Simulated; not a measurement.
# B2Br6, a composed functional: a self-consistent calculation at fixed positions

Program: an electronic-structure code (development build), plane waves with its own PAW datasets. The cell matches entry 1511460 of the Crystallography Open Database, at 0.971 times its volume per atom.

## Input

Lengths are in Å, energies in eV and positions fractional. Keys for the starting density, mixing and convergence are left out.

```yaml
crystal:
  lattice:
    - [6.36685575, 0.0, 0.0]
    - [-3.18342788, 5.51385907, 0.0]
    - [0.0, 0.0, 6.77894293]
  atoms:
    - { symbol: B, position: [0.3333, 0.6667, 0.25] }
    - { symbol: B, position: [0.6666, 0.3333, 0.75] }
    - { symbol: Br, position: [0.04715, 0.36314, 0.25] }
    - { symbol: Br, position: [0.68401, 0.04715, 0.75] }
    - { symbol: Br, position: [0.63686, 0.68401, 0.25] }
    - { symbol: Br, position: [0.95285, 0.63686, 0.75] }
    - { symbol: Br, position: [0.31599, 0.95285, 0.25] }
    - { symbol: Br, position: [0.36314, 0.31599, 0.75] }
kpoints:
  mp_grid: { grid: [3, 3, 3], shift: [0.0, 0.0, 0.0] }
magnetization:
  spin_polarized: false
scf:
  occupations: { method: cold, width: 0.012 }
  lower_state_search: "off"
hamiltonian:
  pseudopotentials: { kind: paw }
  xc: { exchange: r2scan, correlation: pbe }
total_charge: 2
basis:
  ecutwfc: 500
```

## Result

- Free energy: -17072.9008 eV per cell, -2134.1126 eV per atom (its zero depends on the PAW datasets)
- Energy extrapolated to zero smearing: -17072.9009 eV per cell
- Valence electrons: 46
- k-points at the start of the run: 10
- Spin: not polarised

Electrons near each atom are the smooth valence density's integral over a sphere (radii in Å: B 1.15, Br 1.40). The spheres may overlap, only waves up to 11 Å⁻¹ are summed, and the values aren't ionic charges.

| Atom | Electrons |
|---|---|
| B 1 | 3.12 |
| B 2 | 3.12 |
| Br 3 | 6.06 |
| Br 4 | 6.06 |
| Br 5 | 6.05 |
| Br 6 | 6.05 |
| Br 7 | 6.06 |
| Br 8 | 6.06 |

Long-wave Fourier components of the smooth valence density, as its integral over the cell times exp(-iG·r), in electrons:

| h k l | d, Å | Re | Im |
|---|---|---|---|
| 0 1 0 | 5.514 | -3.27 | 0.00 |
| 1 -1 0 | 5.514 | -3.27 | 0.00 |
| 1 0 0 | 5.514 | -3.27 | 0.00 |
| 0 1 1 | 4.277 | 7.21 | 0.00 |
| 0 1 -1 | 4.277 | -7.21 | 0.00 |
| 1 -1 1 | 4.277 | 7.21 | 0.00 |
| 1 -1 -1 | 4.277 | -7.21 | 0.00 |
| 1 0 1 | 4.277 | -7.21 | 0.00 |
| 1 0 -1 | 4.277 | 7.21 | 0.00 |
| 0 0 2 | 3.389 | -22.8 | 0.00 |
| 1 -2 0 | 3.183 | -6.02 | 0.00 |
| 1 1 0 | 3.183 | -6.02 | 0.00 |
| 2 -1 0 | 3.183 | -6.02 | 0.00 |
| 0 1 2 | 2.888 | 1.81 | 0.00 |

This state isn't known to be the ground state.
